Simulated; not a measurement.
# MnNbF6, r2SCAN +U: a self-consistent calculation at fixed positions

Program: an electronic-structure code (development build), plane waves with its own PAW datasets. The cell matches entry 1507759 of the Crystallography Open Database, at 1.000 times its volume per atom.

## Input

Lengths are in Å, energies in eV and positions fractional. Keys for the starting density, mixing and convergence are left out.

```yaml
crystal:
  lattice:
    - [2.69218603, 1.55433873, 4.79911031]
    - [-2.69218603, 1.55433873, 4.79911031]
    - [0.0, -3.10866746, 4.79911031]
  atoms:
    - { symbol: Mn, position: [0.5, 0.5, 0.5], spin: 4.5 }
    - { symbol: Nb, position: [0.0, 0.0, 0.0], spin: 1.0 }
    - { symbol: F, position: [0.3427, 0.1392, 0.7608] }
    - { symbol: F, position: [0.7608, 0.3427, 0.1392] }
    - { symbol: F, position: [0.1392, 0.7608, 0.3427] }
    - { symbol: F, position: [0.6573, 0.8608, 0.2392] }
    - { symbol: F, position: [0.2392, 0.6573, 0.8608] }
    - { symbol: F, position: [0.8608, 0.2392, 0.6573] }
kpoints:
  mp_grid: { grid: [4, 4, 4], shift: [0.5, 0.5, 0.5] }
magnetization:
  spin_polarized: true
scf:
  occupations: { method: fermi_dirac }
hamiltonian:
  pseudopotentials: { kind: paw }
  xc: r2scan
  hubbard:
    projectors: all-electron-ortho-atomic
    sites: [{ species: Mn, l: d, u_eff: 2.0 }]
basis:
  ecutwfc: 500
```

## Result

- Free energy: -13333.4785 eV per cell, -1666.6848 eV per atom (its zero depends on the PAW datasets)
- Energy extrapolated to zero smearing: -13333.4612 eV per cell
- Valence electrons: 70
- k-points at the start of the run: 32 (the crystal's symmetry wasn't imposed)
- Spin: collinear
- Total spin moment of the cell: about 4.0 μB

Electrons near each atom are the smooth valence density's integral over a sphere (radii in Å: Mn 1.40, Nb 1.40, F 0.96). The spheres may overlap, only waves up to 11 Å⁻¹ are summed, and the values aren't ionic charges. The spin moments are the program's own, from other spheres that don't overlap.

| Atom | Electrons | Spin moment, μB |
|---|---|---|
| Mn 1 | 14.04 | 4.26 |
| Nb 2 | 11.84 | -0.47 |
| F 3 | 6.78 | 0.01 |
| F 4 | 6.78 | -0.01 |
| F 5 | 6.78 | 0.01 |
| F 6 | 6.78 | 0.01 |
| F 7 | 6.78 | -0.01 |
| F 8 | 6.78 | 0.01 |

Eigenvalues of the Hubbard occupation matrices (spin up; spin down):

- Mn 1 3d: 0.99 0.99 1.00 1.00 1.00; 0.02 0.02 0.02 0.06 0.07

Long-wave Fourier components of the smooth valence density, as the integral over the cell of the density times exp(-iG·r), in electrons:

| h k l | d, Å | Re | Im |
|---|---|---|---|
| 1 1 1 | 4.799 | -1.27 | 0.00 |
| 0 0 1 | 4.436 | -1.16 | 0.00 |
| 0 1 0 | 4.436 | -1.18 | 0.00 |
| 1 0 0 | 4.436 | -1.12 | 0.00 |
| 1 1 0 | 3.914 | 27.3 | 0.00 |
| 0 1 1 | 3.914 | 27.3 | 0.00 |
| 1 0 1 | 3.914 | 27.4 | 0.00 |
| 1 2 1 | 2.849 | 9.83 | 0.00 |
| 2 1 1 | 2.849 | 10.0 | 0.00 |
| 1 1 2 | 2.849 | 9.87 | 0.00 |
| 0 1 -1 | 2.692 | 2.02 | 0.00 |
| 1 0 -1 | 2.692 | 2.08 | 0.00 |
| 1 -1 0 | 2.692 | 2.09 | 0.00 |
| 2 2 1 | 2.450 | -4.81 | 0.00 |

This state isn't known to be the ground state.
